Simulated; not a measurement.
# VFe, PBE: a self-consistent calculation at fixed positions

Program: an electronic-structure code (development build), plane waves with its own PAW datasets. The cell matches entry 1522880 of the Crystallography Open Database, at 0.993 times its volume per atom.

## Input

Lengths are in Å, energies in eV and positions fractional. Keys for the starting density, mixing and convergence are left out.

```yaml
crystal:
  lattice:
    - [2.902934, 0.0, 0.0]
    - [0.0, 2.902934, 0.0]
    - [0.0, 0.0, 2.902934]
  atoms:
    - { symbol: V, position: [0.5, 0.5, 0.5] }
    - { symbol: Fe, position: [0.0, 0.0, 0.0] }
kpoints:
  mp_grid: { grid: [6, 6, 6], shift: [0.5, 0.5, 0.5] }
magnetization:
  spin_polarized: false
scf:
  occupations: { method: fermi_dirac }
  lower_state_search: "off"
hamiltonian:
  pseudopotentials: { kind: paw }
  xc: pbe
basis:
  ecutwfc: 420
```

## Result

- Free energy: -7393.1227 eV per cell, -3696.5614 eV per atom (its zero depends on the PAW datasets)
- Energy extrapolated to zero smearing: -7393.0472 eV per cell
- Valence electrons: 29
- k-points at the start of the run: 10
- Spin: not polarised

Electrons near each atom are the smooth valence density's integral over a sphere (radii in Å: V 1.40, Fe 1.40). The spheres may overlap, only waves up to 11 Å⁻¹ are summed, and the values aren't ionic charges.

| Atom | Electrons |
|---|---|
| V 1 | 12.51 |
| Fe 2 | 16.08 |

Long-wave Fourier components of the smooth valence density, as its integral over the cell times exp(-iG·r), in electrons:

| h k l | d, Å | Re | Im |
|---|---|---|---|
| 0 0 1 | 2.903 | 3.12 | 0.00 |
| 0 1 0 | 2.903 | 3.12 | 0.00 |
| 1 0 0 | 2.903 | 3.12 | 0.00 |
| 0 1 1 | 2.053 | 14.4 | 0.00 |
| 0 1 -1 | 2.053 | 14.4 | 0.00 |
| 1 0 1 | 2.053 | 14.4 | 0.00 |
| 1 0 -1 | 2.053 | 14.4 | 0.00 |
| 1 1 0 | 2.053 | 14.4 | 0.00 |
| 1 -1 0 | 2.053 | 14.4 | 0.00 |
| 1 1 1 | 1.676 | 2.37 | 0.00 |
| 1 1 -1 | 1.676 | 2.37 | 0.00 |
| 1 -1 1 | 1.676 | 2.37 | 0.00 |
| 1 -1 -1 | 1.676 | 2.37 | 0.00 |
| 0 0 2 | 1.452 | 9.08 | 0.00 |

This state isn't known to be the ground state.
